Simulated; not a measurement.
# CaCd, a composed functional: a self-consistent calculation at fixed positions

Program: an electronic-structure code (development build), plane waves with its own PAW datasets. The cell is a known structure type with other elements put in, at an estimated volume. It was generated, and needn't be a real material.

## Input

Lengths are in Å, energies in eV and positions fractional. Keys for the starting density, mixing and convergence are left out.

```yaml
crystal:
  lattice:
    - [3.725806, 0.0, 0.0]
    - [0.0, 3.725806, 0.0]
    - [0.0, 0.0, 3.725806]
  atoms:
    - { symbol: Ca, position: [0.5, 0.5, 0.5] }
    - { symbol: Cd, position: [0.0, 0.0, 0.0] }
kpoints:
  mp_grid: { grid: [3, 3, 3], shift: [0, 0, 0] }
magnetization:
  spin_polarized: false
scf:
  occupations: { method: gaussian, width: 0.0575 }
hamiltonian:
  pseudopotentials: { kind: paw }
  xc: { preset: r2scan0, exx: 0.214 }
basis:
  ecutwfc: 500
```

## Result

The hybrid ran on the mesh above. Its free energy and density were then corrected to a 5×5×5 mesh, by adding the change that an r2SCAN run showed between the two meshes.

- Free energy: -10089.8389 eV per cell, -5044.9194 eV per atom (its zero depends on the PAW datasets)
- Valence electrons: 30
- k-points at the start of the run: 4
- Spin: not polarised

Electrons near each atom are the smooth valence density's integral over a sphere (radii in Å: Ca 1.40, Cd 1.40). The spheres may overlap, only waves up to 11 Å⁻¹ are summed, and the values aren't ionic charges.

| Atom | Electrons |
|---|---|
| Ca 1 | 8.40 |
| Cd 2 | 18.79 |

Long-wave Fourier components of the smooth valence density, as its integral over the cell times exp(-iG·r), in electrons:

| h k l | d, Å | Re | Im |
|---|---|---|---|
| 0 0 1 | 3.726 | 8.78 | 0.00 |
| 0 1 0 | 3.726 | 8.78 | 0.00 |
| 1 0 0 | 3.726 | 8.78 | 0.00 |
| 0 1 1 | 2.635 | 17.1 | 0.00 |
| 0 1 -1 | 2.635 | 17.1 | 0.00 |
| 1 0 1 | 2.635 | 17.1 | 0.00 |
| 1 0 -1 | 2.635 | 17.1 | 0.00 |
| 1 1 0 | 2.635 | 17.1 | 0.00 |
| 1 -1 0 | 2.635 | 17.1 | 0.00 |
| 1 1 1 | 2.151 | 6.01 | 0.00 |
| 1 1 -1 | 2.151 | 6.01 | 0.00 |
| 1 -1 1 | 2.151 | 6.01 | 0.00 |
| 1 -1 -1 | 2.151 | 6.01 | 0.00 |
| 0 0 2 | 1.863 | 11.7 | 0.00 |

This state isn't known to be the ground state.
